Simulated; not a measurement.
# Ru2Sr2Cu2S2Fe2O2, a composed functional: a self-consistent calculation at fixed positions

Program: an electronic-structure code (development build), plane waves with its own PAW datasets. The cell is a stack of two films. It was generated, and needn't be a real material.

## Input

Lengths are in Å, energies in eV and positions fractional. Keys for the starting density, mixing and convergence are left out.

```yaml
crystal:
  lattice:
    - [3.597719, 0.003319, -0.009622]
    - [0.003319, 3.591753, 0.001783]
    - [-0.043533, 0.008069, 16.229445]
  atoms:
    - { symbol: Ru, position: [0.258784, 0.110361, 0.048771] }
    - { symbol: Ru, position: [0.174316, 0.132046, 0.246676] }
    - { symbol: Sr, position: [0.71929, 0.623516, 0.139315] }
    - { symbol: Sr, position: [0.709407, 0.624935, 0.328913] }
    - { symbol: Cu, position: [0.769907, 0.389829, 0.809747] }
    - { symbol: Cu, position: [0.258326, 0.917683, 0.807124] }
    - { symbol: S, position: [0.253882, 0.388003, 0.718373] }
    - { symbol: S, position: [0.755979, 0.886374, 0.895684] }
    - { symbol: Fe, position: [0.293722, 0.872722, 0.528351] }
    - { symbol: Fe, position: [0.786546, 0.393423, 0.528419] }
    - { symbol: O, position: [0.275812, 0.356597, 0.487449] }
    - { symbol: O, position: [0.786413, 0.868933, 0.574299] }
kpoints:
  mp_grid: { grid: [5, 5, 2], shift: [0.0, 0.5, 0.0] }
magnetization:
  spin_polarized: false
scf:
  occupations: { method: gaussian, width: 0.0952 }
  lower_state_search: "off"
hamiltonian:
  pseudopotentials: { kind: paw }
  xc: { exchange: { rpw86: 0.46, slater: 0.54 }, correlation: lda }
total_charge: -1
basis:
  ecutwfc: 420
```

## Result

- Free energy: -43855.1981 eV per cell, -3654.5998 eV per atom (its zero depends on the PAW datasets)
- Energy extrapolated to zero smearing: -43855.1570 eV per cell
- Valence electrons: 147
- k-points at the start of the run: 26
- Spin: not polarised

Electrons near each atom are the smooth valence density's integral over a sphere (radii in Å: Ru 1.40, Sr 1.40, Cu 1.40, S 1.32, Fe 1.40, O 0.95). The spheres may overlap, only waves up to 11 Å⁻¹ are summed, and the values aren't ionic charges.

| Atom | Electrons |
|---|---|
| Ru 1 | 14.88 |
| Ru 2 | 15.23 |
| Sr 3 | 8.41 |
| Sr 4 | 8.37 |
| Cu 5 | 19.06 |
| Cu 6 | 19.06 |
| S 7 | 5.44 |
| S 8 | 5.46 |
| Fe 9 | 16.53 |
| Fe 10 | 16.56 |
| O 11 | 5.75 |
| O 12 | 5.70 |

Long-wave Fourier components of the smooth valence density, as its integral over the cell times exp(-iG·r), in electrons:

| h k l | d, Å | Re | Im |
|---|---|---|---|
| 0 0 1 | 16.229 | -8.38 | 15.8 |
| 0 0 2 | 8.115 | -2.29 | 2.64 |
| 0 0 3 | 5.410 | -52.3 | 3.08 |
| 0 0 4 | 4.057 | 33.5 | -61.7 |
| 1 0 0 | 3.598 | 2.97 | -10.2 |
| 0 1 0 | 3.592 | 8.84 | -8.74 |
| 1 0 -1 | 3.516 | 5.87 | -4.52 |
| 1 0 1 | 3.508 | -5.07 | -7.20 |
| 0 1 1 | 3.508 | 8.27 | -7.09 |
| 0 1 -1 | 3.506 | 14.6 | -4.09 |
| 1 0 -2 | 3.296 | -0.15 | -0.70 |
| 0 1 2 | 3.286 | 0.49 | -0.27 |
| 0 1 -2 | 3.283 | 2.31 | 6.22 |
| 1 0 2 | 3.282 | -11.3 | -0.45 |

This state isn't known to be the ground state.
